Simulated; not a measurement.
# O3PbTi, a composed functional: a self-consistent calculation at fixed positions

Program: an electronic-structure code (development build), plane waves with its own PAW datasets. The cell is strained, with displaced atoms. It was generated, and needn't be a real material.

## Input

Lengths are in Å, energies in eV and positions fractional. Keys for the starting density, mixing and convergence are left out.

```yaml
crystal:
  lattice:
    - [3.86469, -0.00303849, 0.01758079]
    - [-0.00303849, 3.78324822, -0.04585818]
    - [0.01862062, -0.04857051, 4.04552438]
  atoms:
    - { symbol: O, position: [0.49972841, 0.98590397, 0.61943205] }
    - { symbol: O, position: [0.97988935, 0.48511263, 0.62073473] }
    - { symbol: O, position: [0.50099963, 0.46711275, 0.13807806] }
    - { symbol: Pb, position: [0.00442307, 0.01556198, 0.98774976] }
    - { symbol: Ti, position: [0.50029456, 0.5024681, 0.51961351], spin: 1.0 }
kpoints:
  mp_grid: { grid: [3, 3, 3], shift: [0, 0, 0] }
magnetization:
  spin_polarized: true
scf:
  occupations: { method: methfessel_paxton, width: 0.0662 }
hamiltonian:
  pseudopotentials: { kind: paw }
  xc: { exchange: pbe, correlation: pbe, exx: { coeff: 0.054 } }
basis:
  ecutwfc: 420
```

## Result

The hybrid ran on the mesh above. Its free energy and density were then corrected to a 5×5×5 mesh, by adding the change that a PBE run showed between the two meshes.

- Free energy: -16111.2655 eV per cell, -3222.2531 eV per atom (its zero depends on the PAW datasets)
- Valence electrons: 44
- k-points at the start of the run: 14
- Spin: collinear, with every site's spin moment under 0.01 μB

Electrons near each atom are the smooth valence density's integral over a sphere (radii in Å: O 0.95, Pb 1.40, Ti 1.40). The spheres may overlap, only waves up to 11 Å⁻¹ are summed, and the values aren't ionic charges.

| Atom | Electrons |
|---|---|
| O 1 | 5.78 |
| O 2 | 5.76 |
| O 3 | 5.95 |
| Pb 4 | 11.94 |
| Ti 5 | 13.20 |

Long-wave Fourier components of the smooth valence density, as the integral over the cell of the density times exp(-iG·r), in electrons:

| h k l | d, Å | Re | Im |
|---|---|---|---|
| 0 0 1 | 4.045 | -3.42 | 4.91 |
| 1 0 0 | 3.865 | -4.40 | 0.44 |
| 0 1 0 | 3.782 | -4.27 | -1.79 |
| 1 0 1 | 2.807 | 10.7 | 2.36 |
| 0 1 -1 | 2.796 | 11.6 | -4.16 |
| 1 0 -1 | 2.781 | 11.3 | -3.50 |
| 0 1 1 | 2.730 | 10.0 | 1.50 |
| 1 -1 0 | 2.705 | 9.00 | -0.12 |
| 1 1 0 | 2.701 | 9.07 | -1.42 |
| 1 -1 1 | 2.273 | 6.42 | -6.89 |
| 1 1 -1 | 2.258 | 5.64 | 7.16 |
| 1 1 1 | 2.235 | 8.28 | -5.67 |
| 1 -1 -1 | 2.224 | 7.68 | 6.05 |
| 0 0 2 | 2.022 | 8.84 | -9.83 |

This state isn't known to be the ground state. A hybrid can settle in a wrong state on a partly filled d or f shell, so these values are doubtful.
